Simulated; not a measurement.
# Cs2Se5SY2Zn2, a composed functional: a self-consistent calculation at fixed positions

Program: an electronic-structure code (development build), plane waves with its own PAW datasets. The cell is a crystal's, with a point defect. It was generated, and needn't be a real material.

## Input

Lengths are in Å, energies in eV and positions fractional. Keys for the starting density, mixing and convergence are left out.

```yaml
crystal:
  lattice:
    - [4.124001, -0.02765, -0.016117]
    - [2.1148, -7.944758, -0.047562]
    - [0.042534, -0.054598, -10.592968]
  atoms:
    - { symbol: Cs, position: [0.74838, 0.519933, 0.754972] }
    - { symbol: Cs, position: [0.2537, 0.492398, 0.245877] }
    - { symbol: Se, position: [0.400559, 0.23804, 0.950231] }
    - { symbol: S, position: [0.632024, 0.763488, 0.435627] }
    - { symbol: Se, position: [0.59127, 0.762262, 0.066051] }
    - { symbol: Se, position: [0.371347, 0.23857, 0.557685] }
    - { symbol: "Y", position: [0.941461, 0.017336, 0.012341] }
    - { symbol: "Y", position: [0.000952, 0.019722, 0.483871] }
    - { symbol: Se, position: [0.045492, 0.900836, 0.776053] }
    - { symbol: Se, position: [0.927945, 0.129688, 0.253721] }
    - { symbol: Zn, position: [0.48582, 0.076827, 0.72974] }
    - { symbol: Zn, position: [0.56971, 0.885204, 0.242316] }
kpoints:
  mp_grid: { grid: [5, 3, 2], shift: [0.5, 0.5, 0.0] }
magnetization:
  spin_polarized: false
scf:
  occupations: { method: fermi_dirac }
  lower_state_search: "off"
hamiltonian:
  pseudopotentials: { kind: paw }
  xc: { exchange: r2scan, correlation: pbe }
basis:
  ecutwfc: 500
```

## Result

- Free energy: -54052.8920 eV per cell, -4504.4077 eV per atom (its zero depends on the PAW datasets)
- Energy extrapolated to zero smearing: -54052.8920 eV per cell
- Valence electrons: 150
- k-points at the start of the run: 16
- Spin: not polarised

Electrons near each atom are the smooth valence density's integral over a sphere (radii in Å: Cs 1.40, Se 1.40, S 1.32, Y 1.40, Zn 1.40). The spheres may overlap, only waves up to 11 Å⁻¹ are summed, and the values aren't ionic charges.

| Atom | Electrons |
|---|---|
| Cs 1 | 6.71 |
| Cs 2 | 6.72 |
| Se 3 | 15.21 |
| S 4 | 5.37 |
| Se 5 | 15.34 |
| Se 6 | 15.29 |
| Y 7 | 8.91 |
| Y 8 | 8.78 |
| Se 9 | 15.22 |
| Se 10 | 15.24 |
| Zn 11 | 11.41 |
| Zn 12 | 11.58 |

Long-wave Fourier components of the smooth valence density, as its integral over the cell times exp(-iG·r), in electrons:

| h k l | d, Å | Re | Im |
|---|---|---|---|
| 0 0 1 | 10.592 | 11.0 | -0.33 |
| 0 1 0 | 7.930 | 48.9 | -11.3 |
| 0 1 1 | 6.379 | 10.6 | 12.8 |
| 0 1 -1 | 6.318 | -8.07 | 9.43 |
| 0 0 2 | 5.296 | -9.00 | -5.98 |
| 0 1 2 | 4.425 | -4.95 | -9.92 |
| 0 1 -2 | 4.384 | -11.4 | -11.4 |
| 1 1 0 | 4.004 | -10.3 | 7.03 |
| 1 0 0 | 3.978 | -14.0 | 0.70 |
| 0 2 0 | 3.965 | -9.60 | -4.05 |
| 1 1 1 | 3.758 | -17.3 | -5.49 |
| 1 1 -1 | 3.733 | 15.9 | 0.20 |
| 1 0 1 | 3.730 | 7.66 | 4.96 |
| 0 2 1 | 3.726 | -11.6 | 10.6 |

This state isn't known to be the ground state.
